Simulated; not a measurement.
# Cr4Sr2N4, r2SCAN: a self-consistent calculation at fixed positions

Program: an electronic-structure code (development build), plane waves with its own PAW datasets. The cell is a known structure type with other elements put in, at an estimated volume. It was generated, and needn't be a real material.

## Input

Lengths are in Å, energies in eV and positions fractional. Keys for the starting density, mixing and convergence are left out.

```yaml
crystal:
  lattice:
    - [-2.940373, 2.940373, 3.949873]
    - [2.940373, -2.940373, 3.949873]
    - [2.940373, 2.940373, -3.949873]
  atoms:
    - { symbol: Cr, position: [0.872, 0.372, 0.244], spin: 3.0 }
    - { symbol: Cr, position: [0.372, 0.128, 0.5], spin: -3.0 }
    - { symbol: Cr, position: [0.128, 0.628, 0.756], spin: -3.0 }
    - { symbol: Cr, position: [0.628, 0.872, 0.5], spin: -3.0 }
    - { symbol: Sr, position: [0.25, 0.25, 0.0] }
    - { symbol: Sr, position: [0.75, 0.75, 0.0] }
    - { symbol: "N", position: [0.333, 0.833, 0.166] }
    - { symbol: "N", position: [0.833, 0.667, 0.5] }
    - { symbol: "N", position: [0.667, 0.167, 0.834] }
    - { symbol: "N", position: [0.167, 0.333, 0.5] }
kpoints:
  mp_grid: { grid: [4, 4, 4], shift: [0.5, 0.5, 0.5] }
magnetization:
  spin_polarized: true
scf:
  occupations: { method: fermi_dirac, width: 0.0884 }
hamiltonian:
  pseudopotentials: { kind: paw }
  xc: r2scan
basis:
  ecutwfc: 500
```

## Result

- Free energy: -22178.8578 eV per cell, -2217.8858 eV per atom (its zero depends on the PAW datasets)
- Energy extrapolated to zero smearing: -22178.7965 eV per cell
- Valence electrons: 96
- k-points at the start of the run: 32 (the crystal's symmetry wasn't imposed)
- Spin: collinear
- Total spin moment of the cell: about -9.9 μB

Electrons near each atom are the smooth valence density's integral over a sphere (radii in Å: Cr 1.40, Sr 1.40, N 1.02). The spheres may overlap, only waves up to 11 Å⁻¹ are summed, and the values aren't ionic charges. The spin moments are the program's own, from other spheres that don't overlap.

| Atom | Electrons | Spin moment, μB |
|---|---|---|
| Cr 1 | 15.54 | -1.60 |
| Cr 2 | 15.54 | -1.60 |
| Cr 3 | 15.54 | -1.60 |
| Cr 4 | 15.54 | -1.60 |
| Sr 5 | 8.18 | -0.13 |
| Sr 6 | 8.18 | -0.13 |
| N 7 | 5.40 | 0.12 |
| N 8 | 5.40 | 0.12 |
| N 9 | 5.40 | 0.12 |
| N 10 | 5.40 | 0.12 |

Long-wave Fourier components of the smooth valence density, as its integral over the cell times exp(-iG·r), in electrons:

| h k l | d, Å | Re | Im |
|---|---|---|---|
| 0 0 1 | 4.158 | -13.1 | 0.00 |
| 1 -1 0 | 4.158 | -13.1 | 0.00 |
| 1 1 -1 | 3.950 | 47.7 | 0.00 |
| 1 -1 1 | 2.940 | 0.84 | 0.00 |
| 1 -1 -1 | 2.940 | 0.84 | 0.00 |
| 0 2 -1 | 2.864 | -29.6 | 0.00 |
| 1 1 0 | 2.864 | -29.6 | 0.00 |
| 1 1 -2 | 2.864 | -29.6 | 0.00 |
| 2 0 -1 | 2.864 | -29.6 | 0.00 |
| 0 1 1 | 2.495 | -14.9 | 0.00 |
| 0 1 -2 | 2.495 | 14.9 | 0.00 |
| 1 0 1 | 2.495 | 14.9 | 0.00 |
| 1 0 -2 | 2.495 | -14.9 | 0.00 |
| 1 -2 0 | 2.495 | 14.9 | 0.00 |

This state isn't known to be the ground state.
